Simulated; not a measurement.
# Na2AlP2O6, r2SCAN: a self-consistent calculation at fixed positions

Program: an electronic-structure code (development build), plane waves with its own PAW datasets. The cell is a known structure type with other elements put in, at an estimated volume. It was generated, and needn't be a real material.

## Input

Lengths are in Å, energies in eV and positions fractional. Keys for the starting density, mixing and convergence are left out.

```yaml
crystal:
  lattice:
    - [5.157641, 0.0, 0.0]
    - [-2.578821, 4.466651, 0.0]
    - [-2.578821, 1.48888, 5.707292]
  atoms:
    - { symbol: Na, position: [0.196, 0.804, 0.588] }
    - { symbol: Na, position: [0.804, 0.196, 0.412] }
    - { symbol: Al, position: [0.0, 0.0, 0.0] }
    - { symbol: P, position: [0.41, 0.59, 0.23] }
    - { symbol: P, position: [0.59, 0.41, 0.77] }
    - { symbol: O, position: [0.703, 0.682, 0.23] }
    - { symbol: O, position: [0.318, 0.791, 0.23] }
    - { symbol: O, position: [0.209, 0.297, 0.23] }
    - { symbol: O, position: [0.297, 0.318, 0.77] }
    - { symbol: O, position: [0.682, 0.209, 0.77] }
    - { symbol: O, position: [0.791, 0.703, 0.77] }
kpoints:
  mp_grid: { grid: [4, 4, 3], shift: [0.0, 0.0, 0.0] }
magnetization:
  spin_polarized: false
scf:
  occupations: { method: fermi_dirac }
  lower_state_search: "off"
hamiltonian:
  pseudopotentials: { kind: paw }
  xc: r2scan
basis:
  ecutwfc: 500
```

## Result

- Free energy: -8442.5431 eV per cell, -767.5039 eV per atom (its zero depends on the PAW datasets)
- Energy extrapolated to zero smearing: -8442.5077 eV per cell
- Valence electrons: 67
- k-points at the start of the run: 26
- Spin: not polarised

Electrons near each atom are the smooth valence density's integral over a sphere (radii in Å: Na 1.40, Al 1.40, P 1.39, O 0.95). The spheres may overlap, only waves up to 11 Å⁻¹ are summed, and the values aren't ionic charges.

| Atom | Electrons |
|---|---|
| Na 1 | 8.26 |
| Na 2 | 8.26 |
| Al 3 | 2.09 |
| P 4 | 12.00 |
| P 5 | 12.00 |
| O 6 | 6.16 |
| O 7 | 6.16 |
| O 8 | 6.16 |
| O 9 | 6.16 |
| O 10 | 6.16 |
| O 11 | 6.16 |

Long-wave Fourier components of the smooth valence density, as its integral over the cell times exp(-iG·r), in electrons:

| h k l | d, Å | Re | Im |
|---|---|---|---|
| 0 0 1 | 5.707 | -6.83 | 0.00 |
| 0 1 0 | 4.322 | -3.55 | 0.00 |
| 1 0 0 | 4.322 | -3.55 | 0.00 |
| 1 -1 -1 | 4.322 | -3.55 | 0.00 |
| 0 1 1 | 3.960 | 0.68 | 0.00 |
| 1 0 -1 | 3.960 | 0.68 | 0.00 |
| 1 -1 0 | 3.960 | 0.67 | 0.00 |
| 1 0 1 | 3.091 | -7.64 | 0.00 |
| 0 1 -1 | 3.091 | -7.64 | 0.00 |
| 1 -1 -2 | 3.091 | -7.64 | 0.00 |
| 0 0 2 | 2.854 | -21.9 | 0.00 |
| 0 1 2 | 2.718 | 20.8 | 0.00 |
| 1 0 -2 | 2.718 | 20.8 | 0.00 |
| 1 -1 1 | 2.718 | 20.8 | 0.00 |

This state isn't known to be the ground state.
